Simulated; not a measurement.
# Cl2H2Ca2, PBE: a self-consistent calculation at fixed positions

Program: an electronic-structure code (development build), plane waves with its own PAW datasets. The cell is strained, with displaced atoms. It was generated, and needn't be a real material.

## Input

Lengths are in Å, energies in eV and positions fractional. Keys for the starting density, mixing and convergence are left out.

```yaml
crystal:
  lattice:
    - [3.945074, 0.043566, -0.032529]
    - [0.043566, 3.950759, 0.042922]
    - [-0.057856, 0.076342, 7.014303]
  atoms:
    - { symbol: Cl, position: [0.26238, 0.249608, 0.650357] }
    - { symbol: Cl, position: [0.746786, 0.746146, 0.353561] }
    - { symbol: H, position: [0.750792, 0.247422, 0.006534] }
    - { symbol: H, position: [0.247308, 0.757865, 0.997615] }
    - { symbol: Ca, position: [0.239803, 0.267206, 0.206314] }
    - { symbol: Ca, position: [0.741155, 0.74406, 0.800938] }
kpoints:
  mp_grid: { grid: [5, 5, 3], shift: [0.0, 0.5, 0.5] }
magnetization:
  spin_polarized: false
scf:
  occupations: { method: fermi_dirac }
  lower_state_search: "off"
hamiltonian:
  pseudopotentials: { kind: paw }
  xc: pbe
basis:
  ecutwfc: 420
```

## Result

- Free energy: -5833.3526 eV per cell, -972.2254 eV per atom (its zero depends on the PAW datasets)
- Energy extrapolated to zero smearing: -5833.3526 eV per cell
- Valence electrons: 36
- k-points at the start of the run: 38
- Spin: not polarised

Electrons near each atom are the smooth valence density's integral over a sphere (radii in Å: Cl 1.28, H 0.66, Ca 1.40). The spheres may overlap, only waves up to 11 Å⁻¹ are summed, and the values aren't ionic charges.

| Atom | Electrons |
|---|---|
| Cl 1 | 6.24 |
| Cl 2 | 6.24 |
| H 3 | 0.64 |
| H 4 | 0.64 |
| Ca 5 | 8.34 |
| Ca 6 | 8.34 |

Long-wave Fourier components of the smooth valence density, as its integral over the cell times exp(-iG·r), in electrons:

| h k l | d, Å | Re | Im |
|---|---|---|---|
| 0 0 1 | 7.012 | -0.30 | -0.05 |
| 0 1 0 | 3.949 | -1.04 | 0.03 |
| 1 0 0 | 3.944 | -0.40 | 0.02 |
| 0 0 2 | 3.506 | -11.0 | 0.49 |
| 0 1 1 | 3.474 | -5.25 | 0.72 |
| 1 0 -1 | 3.463 | 5.29 | 1.10 |
| 1 0 1 | 3.413 | -4.73 | -0.73 |
| 0 1 -1 | 3.409 | 4.93 | -0.32 |
| 1 1 0 | 2.822 | -15.5 | -0.18 |
| 1 -1 0 | 2.760 | 15.0 | 0.69 |
| 0 1 2 | 2.651 | -10.6 | 0.46 |
| 1 0 -2 | 2.643 | 11.1 | 0.55 |
| 1 1 1 | 2.622 | 2.28 | -0.12 |
| 1 1 -1 | 2.615 | 1.51 | -0.18 |

This state isn't known to be the ground state.
